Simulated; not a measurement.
# P8Si4, PBE: a self-consistent calculation at fixed positions

Program: an electronic-structure code (development build), plane waves with its own PAW datasets. The cell is strained, with displaced atoms. It was generated, and needn't be a real material.

## Input

Lengths are in Å, energies in eV and positions fractional. Keys for the starting density, mixing and convergence are left out.

```yaml
crystal:
  lattice:
    - [5.646306, -0.045754, -0.076532]
    - [-0.045754, 5.776139, 0.013631]
    - [-0.076532, 0.013631, 5.781664]
  atoms:
    - { symbol: P, position: [0.37294, 0.418373, 0.404736] }
    - { symbol: P, position: [0.098703, 0.619117, 0.90082] }
    - { symbol: P, position: [0.884627, 0.112116, 0.616205] }
    - { symbol: P, position: [0.609024, 0.901144, 0.099133] }
    - { symbol: P, position: [0.606294, 0.57379, 0.610424] }
    - { symbol: P, position: [0.886706, 0.391187, 0.115071] }
    - { symbol: P, position: [0.134622, 0.883507, 0.427613] }
    - { symbol: P, position: [0.410373, 0.118155, 0.901641] }
    - { symbol: Si, position: [0.985072, 0.969894, 0.995573] }
    - { symbol: Si, position: [0.504915, 0.974951, 0.498103] }
    - { symbol: Si, position: [0.504961, 0.488002, 0.00563] }
    - { symbol: Si, position: [0.981255, 0.492108, 0.526328] }
kpoints:
  mp_grid: { grid: [3, 3, 3], shift: [0.5, 0.5, 0.5] }
magnetization:
  spin_polarized: false
scf:
  occupations: { method: fermi_dirac }
  lower_state_search: "off"
hamiltonian:
  pseudopotentials: { kind: paw }
  xc: pbe
basis:
  ecutwfc: 420
```

## Result

- Free energy: -8588.5232 eV per cell, -715.7103 eV per atom (its zero depends on the PAW datasets)
- Energy extrapolated to zero smearing: -8588.4864 eV per cell
- Valence electrons: 56
- k-points at the start of the run: 14
- Spin: not polarised

Electrons near each atom are the smooth valence density's integral over a sphere (radii in Å: P 1.39, Si 1.40). The spheres may overlap, only waves up to 11 Å⁻¹ are summed, and the values aren't ionic charges.

| Atom | Electrons |
|---|---|
| P 1 | 4.97 |
| P 2 | 4.91 |
| P 3 | 4.80 |
| P 4 | 5.01 |
| P 5 | 5.13 |
| P 6 | 4.76 |
| P 7 | 4.76 |
| P 8 | 4.93 |
| Si 9 | 3.62 |
| Si 10 | 3.61 |
| Si 11 | 3.66 |
| Si 12 | 3.78 |

Long-wave Fourier components of the smooth valence density, as its integral over the cell times exp(-iG·r), in electrons:

| h k l | d, Å | Re | Im |
|---|---|---|---|
| 0 0 1 | 5.780 | -0.15 | 1.22 |
| 0 1 0 | 5.776 | -0.91 | 0.35 |
| 1 0 0 | 5.644 | -0.49 | 0.70 |
| 0 1 1 | 4.095 | 0.96 | 0.02 |
| 1 0 -1 | 4.093 | 0.24 | 0.54 |
| 0 1 -1 | 4.077 | 0.52 | -0.33 |
| 1 -1 0 | 4.069 | -1.23 | -0.45 |
| 1 1 0 | 4.005 | 0.83 | 0.62 |
| 1 0 1 | 3.985 | -0.53 | 1.61 |
| 1 -1 -1 | 3.363 | -3.31 | -0.89 |
| 1 1 -1 | 3.317 | -3.01 | 0.78 |
| 1 -1 1 | 3.293 | -1.68 | -0.17 |
| 1 1 1 | 3.268 | -3.87 | 1.84 |
| 0 0 2 | 2.890 | 7.61 | -0.79 |

This state isn't known to be the ground state.
